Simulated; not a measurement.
# PdCoO2, a composed functional: a self-consistent calculation at fixed positions

Program: an electronic-structure code (development build), plane waves with its own PAW datasets. The cell is strained, with displaced atoms. It was generated, and needn't be a real material.

## Input

Lengths are in Å, energies in eV and positions fractional. Keys for the starting density, mixing and convergence are left out.

```yaml
crystal:
  lattice:
    - [1.335402, 2.449571, -0.059532]
    - [-1.433301, 2.506093, -0.032751]
    - [-0.023471, -1.763503, 6.027895]
  atoms:
    - { symbol: Pd, position: [0.980566, 0.013637, 0.015891] }
    - { symbol: Co, position: [0.507676, 0.445356, 0.501989] }
    - { symbol: O, position: [0.026928, 0.19353, 0.358209] }
    - { symbol: O, position: [0.91772, 0.929589, 0.664561] }
kpoints:
  mp_grid: { grid: [8, 7, 3], shift: [0.0, 0.5, 0.0] }
magnetization:
  spin_polarized: false
scf:
  occupations: { method: fermi_dirac }
  lower_state_search: "off"
hamiltonian:
  pseudopotentials: { kind: paw }
  xc: { exchange: { rpbe: 0.86, slater: 0.14 }, correlation: vwn5 }
basis:
  ecutwfc: 420
```

## Result

- Free energy: -13298.1388 eV per cell, -3324.5347 eV per atom (its zero depends on the PAW datasets)
- Energy extrapolated to zero smearing: -13298.0986 eV per cell
- Valence electrons: 47
- k-points at the start of the run: 85
- Spin: not polarised

Electrons near each atom are the smooth valence density's integral over a sphere (radii in Å: Pd 1.40, Co 1.39, O 0.95). The spheres may overlap, only waves up to 11 Å⁻¹ are summed, and the values aren't ionic charges.

| Atom | Electrons |
|---|---|
| Pd 1 | 17.30 |
| Co 2 | 18.98 |
| O 3 | 5.91 |
| O 4 | 5.80 |

Long-wave Fourier components of the smooth valence density, as its integral over the cell times exp(-iG·r), in electrons:

| h k l | d, Å | Re | Im |
|---|---|---|---|
| 0 0 1 | 5.993 | -5.93 | -0.93 |
| 0 0 2 | 2.997 | 20.9 | -2.22 |
| 1 1 -1 | 2.465 | 2.93 | -2.66 |
| 0 1 0 | 2.435 | 3.80 | -6.50 |
| 0 1 -1 | 2.372 | 21.0 | 3.42 |
| 1 1 0 | 2.364 | 22.4 | 2.88 |
| 1 0 0 | 2.343 | 4.97 | 2.83 |
| 1 0 -1 | 2.316 | 17.7 | 1.16 |
| 1 1 -2 | 2.204 | 11.3 | 5.77 |
| 0 1 1 | 2.156 | 11.8 | 4.74 |
| 1 0 1 | 2.069 | 12.6 | -0.98 |
| 0 1 -2 | 2.030 | -7.08 | -1.25 |
| 1 0 -2 | 2.014 | -6.21 | 1.38 |
| 1 1 1 | 2.004 | -7.50 | -1.50 |

This state isn't known to be the ground state.
